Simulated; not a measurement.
# Sb2Na2Ti2O, PBEsol: a self-consistent calculation at fixed positions

Program: an electronic-structure code (development build), plane waves with its own PAW datasets. The cell is strained, with displaced atoms. It was generated, and needn't be a real material.

## Input

Lengths are in Å, energies in eV and positions fractional. Keys for the starting density, mixing and convergence are left out.

```yaml
crystal:
  lattice:
    - [0.091434, 4.156983, 0.073584]
    - [4.15968, 0.091434, -0.006255]
    - [2.138028, 1.977505, -8.254543]
  atoms:
    - { symbol: Sb, position: [0.119494, 0.137766, 0.738707] }
    - { symbol: Sb, position: [0.928446, 0.854239, 0.248059] }
    - { symbol: Na, position: [0.322528, 0.34784, 0.382938] }
    - { symbol: Na, position: [0.687233, 0.673721, 0.622893] }
    - { symbol: Ti, position: [0.495552, 0.977561, 0.003402] }
    - { symbol: Ti, position: [0.968001, 0.500175, 0.028325] }
    - { symbol: O, position: [0.516415, 0.447671, 0.998371] }
kpoints:
  mp_grid: { grid: [5, 5, 2], shift: [0.5, 0.0, 0.0] }
magnetization:
  spin_polarized: false
scf:
  occupations: { method: fermi_dirac }
  lower_state_search: "off"
hamiltonian:
  pseudopotentials: { kind: paw }
  xc: pbesol
basis:
  ecutwfc: 420
```

## Result

- Free energy: -21281.0007 eV per cell, -3040.1430 eV per atom (its zero depends on the PAW datasets)
- Energy extrapolated to zero smearing: -21280.9396 eV per cell
- Valence electrons: 78
- k-points at the start of the run: 26
- Spin: not polarised

Electrons near each atom are the smooth valence density's integral over a sphere (radii in Å: Sb 1.40, Na 1.40, Ti 1.40, O 0.95). The spheres may overlap, only waves up to 11 Å⁻¹ are summed, and the values aren't ionic charges.

| Atom | Electrons |
|---|---|
| Sb 1 | 13.18 |
| Sb 2 | 13.33 |
| Na 3 | 8.36 |
| Na 4 | 8.34 |
| Ti 5 | 11.07 |
| Ti 6 | 11.05 |
| O 7 | 5.69 |

Long-wave Fourier components of the smooth valence density, as its integral over the cell times exp(-iG·r), in electrons:

| h k l | d, Å | Re | Im |
|---|---|---|---|
| 0 0 1 | 8.284 | 14.6 | -1.92 |
| 0 0 2 | 4.142 | 1.15 | -5.31 |
| 1 0 0 | 4.062 | 6.72 | -0.47 |
| 0 1 1 | 4.036 | 8.97 | 2.34 |
| 0 1 0 | 4.028 | 1.30 | 0.54 |
| 1 0 1 | 3.994 | 1.94 | -0.47 |
| 1 0 -1 | 3.377 | -3.69 | 5.18 |
| 0 1 2 | 3.328 | -5.56 | -0.69 |
| 0 1 -1 | 3.314 | -6.47 | -1.95 |
| 1 0 2 | 3.264 | -8.84 | -0.44 |
| 1 1 1 | 3.005 | 20.4 | -3.17 |
| 1 -1 0 | 2.875 | 19.2 | -4.89 |
| 1 1 0 | 2.845 | -15.5 | -1.02 |
| 1 1 2 | 2.804 | -22.8 | 2.84 |

This state isn't known to be the ground state.
